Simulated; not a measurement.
# SmTaBa2O6, r2SCAN: a self-consistent calculation at fixed positions

Program: an electronic-structure code (development build), plane waves with its own PAW datasets. The cell is a known structure type with other elements put in, at an estimated volume. It was generated, and needn't be a real material.

## Input

Lengths are in Å, energies in eV and positions fractional. Keys for the starting density, mixing and convergence are left out.

```yaml
crystal:
  lattice:
    - [0.0, 4.34797588, 4.34797588]
    - [4.34797588, 0.0, 4.34797588]
    - [4.34797588, 4.34797588, 0.0]
  atoms:
    - { symbol: Sm, position: [0.0, 0.0, 0.0], spin: 5.0 }
    - { symbol: Ta, position: [0.5, 0.5, 0.5] }
    - { symbol: Ba, position: [0.25, 0.25, 0.25] }
    - { symbol: Ba, position: [0.75, 0.75, 0.75] }
    - { symbol: O, position: [0.728842116, 0.271157884, 0.271157884] }
    - { symbol: O, position: [0.271157884, 0.728842116, 0.728842116] }
    - { symbol: O, position: [0.271157884, 0.728842116, 0.271157884] }
    - { symbol: O, position: [0.728842116, 0.271157884, 0.728842116] }
    - { symbol: O, position: [0.271157884, 0.271157884, 0.728842116] }
    - { symbol: O, position: [0.728842116, 0.728842116, 0.271157884] }
kpoints:
  mp_grid: { grid: [4, 4, 4], shift: [0.0, 0.0, 0.0] }
magnetization:
  spin_polarized: true
scf:
  occupations: { method: gaussian, width: 0.0477 }
hamiltonian:
  pseudopotentials: { kind: paw }
  xc: r2scan
basis:
  ecutwfc: 500
```

## Result

- Free energy: -33560.5183 eV per cell, -3356.0518 eV per atom (its zero depends on the PAW datasets)
- Energy extrapolated to zero smearing: -33560.5183 eV per cell
- Valence electrons: 85
- k-points at the start of the run: 36 (the crystal's symmetry wasn't imposed)
- Spin: collinear
- Total spin moment of the cell: about 5.0 μB

Electrons near each atom are the smooth valence density's integral over a sphere (radii in Å: Sm 1.40, Ta 1.40, Ba 1.40, O 0.95). The spheres may overlap, only waves up to 11 Å⁻¹ are summed, and the values aren't ionic charges. The spin moments are the program's own, from other spheres that don't overlap.

| Atom | Electrons | Spin moment, μB |
|---|---|---|
| Sm 1 | 13.70 | 4.94 |
| Ta 2 | 11.85 | 0.00 |
| Ba 3 | 7.30 | 0.00 |
| Ba 4 | 7.30 | 0.00 |
| O 5 | 5.73 | -0.02 |
| O 6 | 5.73 | -0.02 |
| O 7 | 5.73 | -0.02 |
| O 8 | 5.73 | -0.02 |
| O 9 | 5.73 | -0.02 |
| O 10 | 5.73 | -0.02 |

Long-wave Fourier components of the smooth valence density, as its integral over the cell times exp(-iG·r), in electrons:

| h k l | d, Å | Re | Im |
|---|---|---|---|
| 0 0 1 | 5.021 | -1.79 | 0.00 |
| 0 1 0 | 5.021 | -1.79 | 0.00 |
| 1 0 0 | 5.021 | -1.79 | 0.00 |
| 1 1 1 | 5.021 | -1.79 | 0.00 |
| 0 1 1 | 4.348 | 20.1 | 0.00 |
| 1 0 1 | 4.348 | 20.1 | 0.00 |
| 1 1 0 | 4.348 | 20.1 | 0.00 |
| 1 2 1 | 3.075 | 13.8 | 0.00 |
| 2 1 1 | 3.075 | 13.8 | 0.00 |
| 0 1 -1 | 3.075 | 13.8 | 0.00 |
| 1 0 -1 | 3.075 | 13.8 | 0.00 |
| 1 1 2 | 3.075 | 13.9 | 0.00 |
| 1 -1 0 | 3.075 | 13.9 | 0.00 |
| 0 1 2 | 2.622 | 3.12 | 0.00 |

This state isn't known to be the ground state. An open f shell has many self-consistent states, and a run often ends in a higher one.
